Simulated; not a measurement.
# Rh7Os6Sc2Au, r2SCAN: a self-consistent calculation at fixed positions

Program: an electronic-structure code (development build), plane waves with its own PAW datasets. The cell is a crystal's, with a point defect. It was generated, and needn't be a real material.

## Input

Lengths are in Å, energies in eV and positions fractional. Keys for the starting density, mixing and convergence are left out.

```yaml
crystal:
  lattice:
    - [3.268884, -0.02446, 0.038874]
    - [1.683345, -6.432918, 0.080535]
    - [-0.129379, 0.101707, -10.676614]
  atoms:
    - { symbol: Rh, position: [0.654617, 0.707411, 0.749218] }
    - { symbol: Rh, position: [0.350251, 0.29074, 0.25104] }
    - { symbol: Os, position: [0.203872, 0.59497, 0.395988] }
    - { symbol: Os, position: [0.790757, 0.400583, 0.895565] }
    - { symbol: Os, position: [0.792881, 0.405974, 0.608463] }
    - { symbol: Os, position: [0.204868, 0.599105, 0.109186] }
    - { symbol: Rh, position: [0.375228, 0.257681, 0.752943] }
    - { symbol: Rh, position: [0.629195, 0.727436, 0.251284] }
    - { symbol: Sc, position: [0.496559, 0.998253, 0.999081] }
    - { symbol: Sc, position: [0.501106, 0.001708, 0.501403] }
    - { symbol: Rh, position: [0.148495, 0.697255, 0.892161] }
    - { symbol: Rh, position: [0.860755, 0.301017, 0.388688] }
    - { symbol: Rh, position: [0.844346, 0.306908, 0.109045] }
    - { symbol: Au, position: [0.166842, 0.691517, 0.606371] }
    - { symbol: Os, position: [0.023231, 0.977486, 0.749381] }
    - { symbol: Os, position: [0.995321, 0.018459, 0.254113] }
kpoints:
  mp_grid: { grid: [6, 3, 2], shift: [0.0, 0.5, 0.5] }
magnetization:
  spin_polarized: false
scf:
  occupations: { method: methfessel_paxton, width: 0.0619 }
  lower_state_search: "off"
hamiltonian:
  pseudopotentials: { kind: paw }
  xc: r2scan
basis:
  ecutwfc: 500
```

## Result

- Free energy: -130717.3079 eV per cell, -8169.8317 eV per atom (its zero depends on the PAW datasets)
- Energy extrapolated to zero smearing: -130717.3081 eV per cell
- Valence electrons: 256
- k-points at the start of the run: 18
- Spin: not polarised

Electrons near each atom are the smooth valence density's integral over a sphere (radii in Å: Rh 1.40, Os 1.40, Sc 1.40, Au 1.40). The spheres may overlap, only waves up to 11 Å⁻¹ are summed, and the values aren't ionic charges.

| Atom | Electrons |
|---|---|
| Rh 1 | 18.12 |
| Rh 2 | 18.06 |
| Os 3 | 15.45 |
| Os 4 | 15.31 |
| Os 5 | 15.40 |
| Os 6 | 15.37 |
| Rh 7 | 17.14 |
| Rh 8 | 17.19 |
| Sc 9 | 9.56 |
| Sc 10 | 9.57 |
| Rh 11 | 17.43 |
| Rh 12 | 17.59 |
| Rh 13 | 17.45 |
| Au 14 | 19.31 |
| Os 15 | 15.60 |
| Os 16 | 15.51 |

Long-wave Fourier components of the smooth valence density, as its integral over the cell times exp(-iG·r), in electrons:

| h k l | d, Å | Re | Im |
|---|---|---|---|
| 0 0 1 | 10.673 | -1.95 | 0.81 |
| 0 1 0 | 6.419 | -31.0 | 1.67 |
| 0 1 -1 | 5.547 | 19.8 | -2.44 |
| 0 1 1 | 5.456 | -18.8 | -0.65 |
| 0 0 2 | 5.337 | -42.2 | -0.37 |
| 0 1 -2 | 4.142 | -13.2 | -1.01 |
| 0 1 2 | 4.066 | -8.31 | 3.00 |
| 0 0 3 | 3.558 | 1.45 | 2.01 |
| 0 2 0 | 3.210 | -31.7 | -2.91 |
| 1 1 0 | 3.178 | 16.4 | -1.11 |
| 1 0 0 | 3.156 | 14.0 | -2.35 |
| 0 1 -3 | 3.137 | 17.0 | 1.07 |
| 0 2 -1 | 3.090 | 1.29 | 2.57 |
| 0 1 3 | 3.087 | -15.7 | -1.67 |

This state isn't known to be the ground state.
